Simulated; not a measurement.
# Pt6B2Nd2, r2SCAN: a self-consistent calculation at fixed positions

Program: an electronic-structure code (development build), plane waves with its own PAW datasets. The cell is a slab in vacuum. It was generated, and needn't be a real material.

## Input

Lengths are in Å, energies in eV and positions fractional. Keys for the starting density, mixing and convergence are left out.

```yaml
crystal:
  lattice:
    - [4.045652, 0.0, 0.0]
    - [0.063181, 4.955491, 0.0]
    - [0.0, 0.0, 23.28953864]
  atoms:
    - { symbol: Pt, position: [0.522164, 0.115739, 0.36901013] }
    - { symbol: Pt, position: [0.537953, 0.085215, 0.55210406] }
    - { symbol: B, position: [0.460796, 0.641902, 0.36497073] }
    - { symbol: B, position: [0.549157, 0.645362, 0.54490858] }
    - { symbol: Pt, position: [0.537333, 0.492587, 0.46394745] }
    - { symbol: Pt, position: [0.576006, 0.453036, 0.63389841] }
    - { symbol: Pt, position: [0.010529, 0.50416, 0.36782918] }
    - { symbol: Pt, position: [0.070119, 0.461969, 0.54621551] }
    - { symbol: Nd, position: [0.047811, 0.971489, 0.45372629] }
    - { symbol: Nd, position: [0.039775, 0.977114, 0.63502927] }
kpoints:
  mp_grid: { grid: [5, 4, 1], shift: [0.5, 0.0, 0.0] }
magnetization:
  spin_polarized: false
scf:
  occupations: { method: fermi_dirac }
  lower_state_search: standard
hamiltonian:
  pseudopotentials: { kind: paw }
  xc: r2scan
efield:
  axis: 3
  dipole_correction: true
basis:
  ecutwfc: 500
```

## Result

- Free energy: -90222.6805 eV per cell, -9022.2680 eV per atom (its zero depends on the PAW datasets)
- Energy extrapolated to zero smearing: -90222.2814 eV per cell
- Valence electrons: 142
- k-points at the start of the run: 11
- Spin: not polarised

Electrons near each atom are the smooth valence density's integral over a sphere (radii in Å: Pt 1.40, B 1.15, Nd 1.40). The spheres may overlap, only waves up to 11 Å⁻¹ are summed, and the values aren't ionic charges.

| Atom | Electrons |
|---|---|
| Pt 1 | 16.92 |
| Pt 2 | 17.25 |
| B 3 | 2.79 |
| B 4 | 3.08 |
| Pt 5 | 17.17 |
| Pt 6 | 17.00 |
| Pt 7 | 17.10 |
| Pt 8 | 17.20 |
| Nd 9 | 11.50 |
| Nd 10 | 11.51 |

Long-wave Fourier components of the smooth valence density, as its integral over the cell times exp(-iG·r), in electrons:

| h k l | d, Å | Re | Im |
|---|---|---|---|
| 0 0 1 | 23.290 | -114 | -1.15 |
| 0 0 2 | 11.645 | 50.4 | 0.28 |
| 0 0 3 | 7.763 | 9.58 | 3.42 |
| 0 0 4 | 5.822 | -33.8 | -8.72 |
| 0 1 0 | 4.955 | -17.2 | -18.7 |
| 0 1 1 | 4.847 | 13.9 | 15.4 |
| 0 1 -1 | 4.847 | 14.1 | 14.2 |
| 0 0 5 | 4.658 | 20.0 | 12.6 |
| 0 1 2 | 4.560 | -8.07 | -6.37 |
| 0 1 -2 | 4.560 | -5.25 | -4.77 |
| 0 1 3 | 4.177 | 5.32 | -2.71 |
| 0 1 -3 | 4.177 | -4.48 | -4.10 |
| 1 0 0 | 4.045 | -12.6 | 3.06 |
| 1 0 1 | 3.986 | 8.39 | -3.77 |

This state isn't known to be the ground state.
